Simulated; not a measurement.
# Ca2H2I2, r2SCAN: a self-consistent calculation at fixed positions

Program: an electronic-structure code (development build), plane waves with its own PAW datasets. The cell is disordered. It was generated, and needn't be a real material.

## Input

Lengths are in Å, energies in eV and positions fractional. Keys for the starting density, mixing and convergence are left out.

```yaml
crystal:
  lattice:
    - [4.655807, -0.534792, -0.581102]
    - [0.022505, 5.80127, -0.115616]
    - [0.830437, -0.700532, 5.720557]
  atoms:
    - { symbol: Ca, position: [0.914157, 0.840741, 0.75804] }
    - { symbol: Ca, position: [0.001397, 0.331307, 0.219754] }
    - { symbol: H, position: [0.330291, 0.002409, 0.044401] }
    - { symbol: H, position: [0.101583, 0.407395, 0.789066] }
    - { symbol: I, position: [0.555223, 0.752102, 0.254045] }
    - { symbol: I, position: [0.469458, 0.203633, 0.596295] }
kpoints:
  mp_grid: { grid: [4, 3, 3], shift: [0.0, 0.5, 0.5] }
magnetization:
  spin_polarized: false
scf:
  occupations: { method: fermi_dirac, width: 0.0154 }
  lower_state_search: "off"
hamiltonian:
  pseudopotentials: { kind: paw }
  xc: r2scan
basis:
  ecutwfc: 500
```

## Result

- Free energy: -18733.7759 eV per cell, -3122.2960 eV per atom (its zero depends on the PAW datasets)
- Energy extrapolated to zero smearing: -18733.7759 eV per cell
- Valence electrons: 56
- k-points at the start of the run: 19
- Spin: not polarised

Electrons near each atom are the smooth valence density's integral over a sphere (radii in Å: Ca 1.40, H 0.66, I 1.40). The spheres may overlap, only waves up to 11 Å⁻¹ are summed, and the values aren't ionic charges.

| Atom | Electrons |
|---|---|
| Ca 1 | 8.25 |
| Ca 2 | 8.26 |
| H 3 | 0.60 |
| H 4 | 0.59 |
| I 5 | 15.15 |
| I 6 | 15.18 |

Long-wave Fourier components of the smooth valence density, as its integral over the cell times exp(-iG·r), in electrons:

| h k l | d, Å | Re | Im |
|---|---|---|---|
| 0 0 1 | 5.765 | -9.12 | -5.41 |
| 0 1 0 | 5.715 | 4.85 | -0.30 |
| 1 0 0 | 4.694 | -12.0 | 4.28 |
| 0 1 -1 | 4.368 | -11.6 | 0.87 |
| 1 -1 0 | 3.827 | 4.86 | 2.05 |
| 0 1 1 | 3.807 | 5.36 | 15.8 |
| 1 0 1 | 3.674 | 13.5 | 5.37 |
| 1 0 -1 | 3.607 | 8.88 | -3.67 |
| 1 1 0 | 3.457 | -13.4 | -0.56 |
| 1 -1 1 | 3.358 | 23.8 | 12.7 |
| 1 1 -1 | 3.059 | 28.4 | -11.8 |
| 1 -1 -1 | 3.042 | -21.8 | 4.97 |
| 0 0 2 | 2.882 | -16.6 | -10.0 |
| 1 1 1 | 2.878 | -21.5 | -5.11 |

This state isn't known to be the ground state.
